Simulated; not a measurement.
# Ge3Os5, r2SCAN with spin-orbit coupling: a self-consistent calculation at fixed positions

Program: an electronic-structure code (development build), plane waves with its own PAW datasets. The cell is a known structure type with other elements put in, then strained and with its atoms displaced. It was generated, and needn't be a real material.

## Input

Lengths are in Å, energies in eV and positions fractional. Keys for the starting density, mixing and convergence are left out.

```yaml
crystal:
  lattice:
    - [3.923076, 3.656958, 0.003306]
    - [3.919977, -3.653613, 0.011518]
    - [-0.007287, 0.004357, -3.851389]
  atoms:
    - { symbol: Ge, position: [0.304719, 0.221139, 0.527088] }
    - { symbol: Ge, position: [0.793065, 0.788853, 0.523914] }
    - { symbol: Os, position: [0.479592, 0.065329, 0.069417], spin: 2, spin_axis: [-0.00189, 0.00113, -1.0] }
    - { symbol: Os, position: [0.990898, 0.470885, 0.970426], spin: 2, spin_axis: [-0.00189, 0.00113, -1.0] }
    - { symbol: Os, position: [0.546643, 0.4821, 0.058059], spin: 2, spin_axis: [-0.00189, 0.00113, -1.0] }
    - { symbol: Ge, position: [0.986557, 0.006929, 0.055873] }
    - { symbol: Os, position: [0.2389, 0.775736, 0.467161], spin: 2, spin_axis: [-0.00189, 0.00113, -1.0] }
    - { symbol: Os, position: [0.757059, 0.166634, 0.444885], spin: 2, spin_axis: [-0.00189, 0.00113, -1.0] }
kpoints:
  mp_grid: { grid: [4, 4, 5], shift: [0.0, 0.5, 0.5] }
magnetization:
  noncollinear: true
  spin_orbit: true
scf:
  occupations: { method: gaussian, width: 0.2209 }
hamiltonian:
  pseudopotentials: { kind: paw_fr }
  xc: r2scan
basis:
  ecutwfc: 500
```

## Result

- Free energy: -69751.5059 eV per cell, -8718.9382 eV per atom (its zero depends on the PAW datasets)
- Energy extrapolated to zero smearing: -69751.4243 eV per cell
- Valence electrons: 122
- k-points at the start of the run: 80
- Spin: spinor wavefunctions, with every site's spin moment under 0.01 μB

Electrons near each atom are the smooth valence density's integral over a sphere (radii in Å: Ge 1.40, Os 1.40). The spheres may overlap, only waves up to 11 Å⁻¹ are summed, and the values aren't ionic charges.

| Atom | Electrons |
|---|---|
| Ge 1 | 14.16 |
| Ge 2 | 14.21 |
| Os 3 | 16.12 |
| Os 4 | 15.09 |
| Os 5 | 15.34 |
| Ge 6 | 14.32 |
| Os 7 | 15.14 |
| Os 8 | 16.38 |

Long-wave Fourier components of the smooth valence density, as its integral over the cell times exp(-iG·r), in electrons:

| h k l | d, Å | Re | Im |
|---|---|---|---|
| 1 0 0 | 5.350 | 0.25 | 4.21 |
| 0 1 0 | 5.345 | 12.0 | -8.26 |
| 1 1 0 | 3.921 | 1.22 | 10.3 |
| 0 0 1 | 3.851 | -1.28 | -13.2 |
| 1 -1 0 | 3.655 | 0.67 | -9.45 |
| 0 1 -1 | 3.131 | -8.46 | -1.09 |
| 1 0 -1 | 3.127 | -0.92 | -2.33 |
| 1 0 1 | 3.124 | 3.28 | 8.01 |
| 0 1 1 | 3.119 | -13.4 | -14.7 |
| 1 1 -1 | 2.753 | 1.70 | 1.48 |
| 1 1 1 | 2.743 | 4.19 | -20.9 |
| 2 0 0 | 2.675 | 0.61 | 10.1 |
| 0 2 0 | 2.673 | 1.80 | -5.50 |
| 1 -1 1 | 2.654 | -2.23 | 0.10 |

This state isn't known to be the ground state.
